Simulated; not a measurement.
# Ge4Ca2Be4, r2SCAN: a self-consistent calculation at fixed positions

Program: an electronic-structure code (development build), plane waves with its own PAW datasets. The cell is strained, with displaced atoms. It was generated, and needn't be a real material.

## Input

Lengths are in Å, energies in eV and positions fractional. Keys for the starting density, mixing and convergence are left out.

```yaml
crystal:
  lattice:
    - [4.109053, -0.004419, 0.016103]
    - [-0.004419, 4.131879, -0.002118]
    - [0.039737, -0.005226, 10.148781]
  atoms:
    - { symbol: Ge, position: [0.232079, 0.242383, 0.366501] }
    - { symbol: Ge, position: [0.736583, 0.761331, 0.63064] }
    - { symbol: Ca, position: [0.239366, 0.25929, 0.759816] }
    - { symbol: Ca, position: [0.745408, 0.737519, 0.251554] }
    - { symbol: Be, position: [0.25191, 0.264269, 0.105929] }
    - { symbol: Be, position: [0.764211, 0.743593, 0.889374] }
    - { symbol: Ge, position: [0.74365, 0.244217, 0.99247] }
    - { symbol: Ge, position: [0.235513, 0.755371, 0.002538] }
    - { symbol: Be, position: [0.749689, 0.247942, 0.502963] }
    - { symbol: Be, position: [0.24443, 0.737722, 0.499181] }
kpoints:
  mp_grid: { grid: [5, 4, 2], shift: [0.0, 0.0, 0.5] }
magnetization:
  spin_polarized: false
scf:
  occupations: { method: fermi_dirac }
  lower_state_search: "off"
hamiltonian:
  pseudopotentials: { kind: paw }
  xc: r2scan
basis:
  ecutwfc: 500
```

## Result

- Free energy: -21230.5506 eV per cell, -2123.0551 eV per atom (its zero depends on the PAW datasets)
- Energy extrapolated to zero smearing: -21230.5081 eV per cell
- Valence electrons: 84
- k-points at the start of the run: 20
- Spin: not polarised

Electrons near each atom are the smooth valence density's integral over a sphere (radii in Å: Ge 1.40, Ca 1.40, Be 1.31). The spheres may overlap, only waves up to 11 Å⁻¹ are summed, and the values aren't ionic charges.

| Atom | Electrons |
|---|---|
| Ge 1 | 13.04 |
| Ge 2 | 13.05 |
| Ca 3 | 8.47 |
| Ca 4 | 8.47 |
| Be 5 | 1.97 |
| Be 6 | 2.01 |
| Ge 7 | 13.14 |
| Ge 8 | 13.14 |
| Be 9 | 1.71 |
| Be 10 | 1.71 |

Long-wave Fourier components of the smooth valence density, as its integral over the cell times exp(-iG·r), in electrons:

| h k l | d, Å | Re | Im |
|---|---|---|---|
| 0 0 1 | 10.149 | 8.38 | 0.31 |
| 0 0 2 | 5.074 | 9.51 | 1.82 |
| 0 1 0 | 4.132 | 0.96 | -0.03 |
| 1 0 0 | 4.109 | 1.28 | 0.08 |
| 0 1 -1 | 3.828 | 3.28 | -0.98 |
| 0 1 1 | 3.825 | -3.66 | -0.26 |
| 1 0 1 | 3.819 | -4.39 | -1.58 |
| 1 0 -1 | 3.798 | 5.24 | 0.29 |
| 0 0 3 | 3.383 | 33.9 | 1.52 |
| 0 1 -2 | 3.206 | -19.3 | 0.56 |
| 1 0 2 | 3.206 | 18.3 | 2.30 |
| 0 1 2 | 3.202 | 21.9 | 0.10 |
| 1 0 -2 | 3.181 | -17.7 | -1.77 |
| 1 -1 0 | 2.917 | 10.7 | 1.28 |

This state isn't known to be the ground state.
